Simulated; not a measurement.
# O8Sr4Pr2, PBE: a self-consistent calculation at fixed positions

Program: an electronic-structure code (development build), plane waves with its own PAW datasets. The cell is a slab in vacuum. It was generated, and needn't be a real material.

## Input

Lengths are in Å, energies in eV and positions fractional. Keys for the starting density, mixing and convergence are left out.

```yaml
crystal:
  lattice:
    - [3.567317, 0.0, 0.0]
    - [0.135347, 6.367295, 0.0]
    - [0.0, 0.0, 18.377902]
  atoms:
    - { symbol: O, position: [0.970113, 0.322105, 0.512852] }
    - { symbol: O, position: [0.995279, 0.633815, 0.1697] }
    - { symbol: O, position: [0.961102, 0.835654, 0.447301] }
    - { symbol: O, position: [0.986839, 0.129069, 0.233202] }
    - { symbol: Sr, position: [0.472407, 0.032003, 0.518964] }
    - { symbol: Sr, position: [0.484487, 0.920266, 0.16367] }
    - { symbol: Sr, position: [0.476391, 0.534526, 0.439565] }
    - { symbol: Sr, position: [0.476958, 0.413796, 0.241133] }
    - { symbol: Pr, position: [0.977294, 0.981643, 0.342912] }
    - { symbol: Pr, position: [0.995569, 0.4997, 0.060586] }
    - { symbol: O, position: [0.484467, 0.199321, 0.365988] }
    - { symbol: O, position: [0.484345, 0.748015, 0.312863] }
    - { symbol: O, position: [0.504502, 0.728774, 0.03706] }
    - { symbol: O, position: [0.493864, 0.272131, 0.090995] }
kpoints:
  mp_grid: { grid: [5, 3, 1], shift: [0.5, 0.0, 0.0] }
magnetization:
  spin_polarized: false
scf:
  occupations: { method: fermi_dirac }
  lower_state_search: "off"
hamiltonian:
  pseudopotentials: { kind: paw }
  xc: pbe
basis:
  ecutwfc: 420
```

## Result

- Free energy: -32603.8941 eV per cell, -2328.8496 eV per atom (its zero depends on the PAW datasets)
- Energy extrapolated to zero smearing: -32603.5997 eV per cell
- Valence electrons: 114
- k-points at the start of the run: 8
- Spin: not polarised

Electrons near each atom are the smooth valence density's integral over a sphere (radii in Å: O 0.95, Sr 1.40, Pr 1.40). The spheres may overlap, only waves up to 11 Å⁻¹ are summed, and the values aren't ionic charges.

| Atom | Electrons |
|---|---|
| O 1 | 5.53 |
| O 2 | 5.65 |
| O 3 | 5.67 |
| O 4 | 5.65 |
| Sr 5 | 8.08 |
| Sr 6 | 8.10 |
| Sr 7 | 8.09 |
| Sr 8 | 8.11 |
| Pr 9 | 10.66 |
| Pr 10 | 10.52 |
| O 11 | 5.63 |
| O 12 | 5.60 |
| O 13 | 5.54 |
| O 14 | 5.56 |

Long-wave Fourier components of the smooth valence density, as its integral over the cell times exp(-iG·r), in electrons:

| h k l | d, Å | Re | Im |
|---|---|---|---|
| 0 0 1 | 18.378 | -11.8 | -63.0 |
| 0 0 2 | 9.189 | 10.6 | -3.68 |
| 0 1 0 | 6.367 | 0.77 | 1.06 |
| 0 0 3 | 6.126 | -8.56 | -16.4 |
| 0 1 1 | 6.016 | -14.1 | 3.07 |
| 0 1 -1 | 6.016 | -18.4 | 8.27 |
| 0 1 2 | 5.234 | -10.8 | 12.3 |
| 0 1 -2 | 5.234 | -6.20 | -9.91 |
| 0 0 4 | 4.595 | 7.36 | -8.54 |
| 0 1 3 | 4.415 | 8.02 | 13.2 |
| 0 1 -3 | 4.415 | -6.52 | -4.70 |
| 0 1 4 | 3.726 | -12.8 | -3.97 |
| 0 1 -4 | 3.726 | 0.06 | -2.77 |
| 0 0 5 | 3.676 | -6.76 | -5.31 |

This state isn't known to be the ground state.
